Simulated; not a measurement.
# Sn4Hf4, PBE: a self-consistent calculation at fixed positions

Program: an electronic-structure code (development build), plane waves with its own PAW datasets. The cell is strained, with displaced atoms. It was generated, and needn't be a real material.

## Input

Lengths are in Å, energies in eV and positions fractional. Keys for the starting density, mixing and convergence are left out.

```yaml
crystal:
  lattice:
    - [5.468833, -0.059646, 0.045028]
    - [-0.059646, 5.480057, -0.054506]
    - [0.045028, -0.054506, 5.553846]
  atoms:
    - { symbol: Sn, position: [0.811106, 0.88064, 0.85848] }
    - { symbol: Sn, position: [0.691208, 0.220494, 0.329405] }
    - { symbol: Sn, position: [0.415121, 0.630171, 0.116612] }
    - { symbol: Sn, position: [0.211752, 0.368538, 0.637942] }
    - { symbol: Hf, position: [0.198055, 0.169388, 0.146043] }
    - { symbol: Hf, position: [0.340276, 0.866132, 0.665803] }
    - { symbol: Hf, position: [0.656897, 0.38374, 0.833293] }
    - { symbol: Hf, position: [0.856675, 0.629078, 0.366307] }
kpoints:
  mp_grid: { grid: [4, 4, 3], shift: [0.5, 0.0, 0.0] }
magnetization:
  spin_polarized: false
scf:
  occupations: { method: fermi_dirac, width: 0.0767 }
  lower_state_search: "off"
hamiltonian:
  pseudopotentials: { kind: paw }
  xc: pbe
basis:
  ecutwfc: 420
```

## Result

- Free energy: -86980.0390 eV per cell, -10872.5049 eV per atom (its zero depends on the PAW datasets)
- Energy extrapolated to zero smearing: -86979.9761 eV per cell
- Valence electrons: 160
- k-points at the start of the run: 24
- Spin: not polarised

Electrons near each atom are the smooth valence density's integral over a sphere (radii in Å: Sn 1.40, Hf 1.40). The spheres may overlap, only waves up to 11 Å⁻¹ are summed, and the values aren't ionic charges.

| Atom | Electrons |
|---|---|
| Sn 1 | 12.52 |
| Sn 2 | 12.70 |
| Sn 3 | 12.74 |
| Sn 4 | 12.62 |
| Hf 5 | 24.02 |
| Hf 6 | 24.03 |
| Hf 7 | 24.36 |
| Hf 8 | 24.19 |

Long-wave Fourier components of the smooth valence density, as its integral over the cell times exp(-iG·r), in electrons:

| h k l | d, Å | Re | Im |
|---|---|---|---|
| 0 0 1 | 5.553 | 1.41 | 4.28 |
| 0 1 0 | 5.478 | -11.6 | -5.21 |
| 1 0 0 | 5.467 | -10.5 | 0.53 |
| 0 1 -1 | 3.938 | 11.8 | -20.4 |
| 1 0 1 | 3.927 | -6.78 | -21.3 |
| 1 -1 0 | 3.912 | 6.75 | -26.5 |
| 1 0 -1 | 3.865 | -10.0 | 18.6 |
| 0 1 1 | 3.862 | -3.84 | -11.1 |
| 1 1 0 | 3.829 | -2.89 | -24.6 |
| 1 -1 1 | 3.237 | 22.3 | -10.6 |
| 1 -1 -1 | 3.161 | 25.8 | 24.7 |
| 1 1 -1 | 3.156 | 16.3 | -24.3 |
| 1 1 1 | 3.148 | 16.4 | 20.2 |
| 0 0 2 | 2.776 | -28.5 | -0.78 |

This state isn't known to be the ground state.
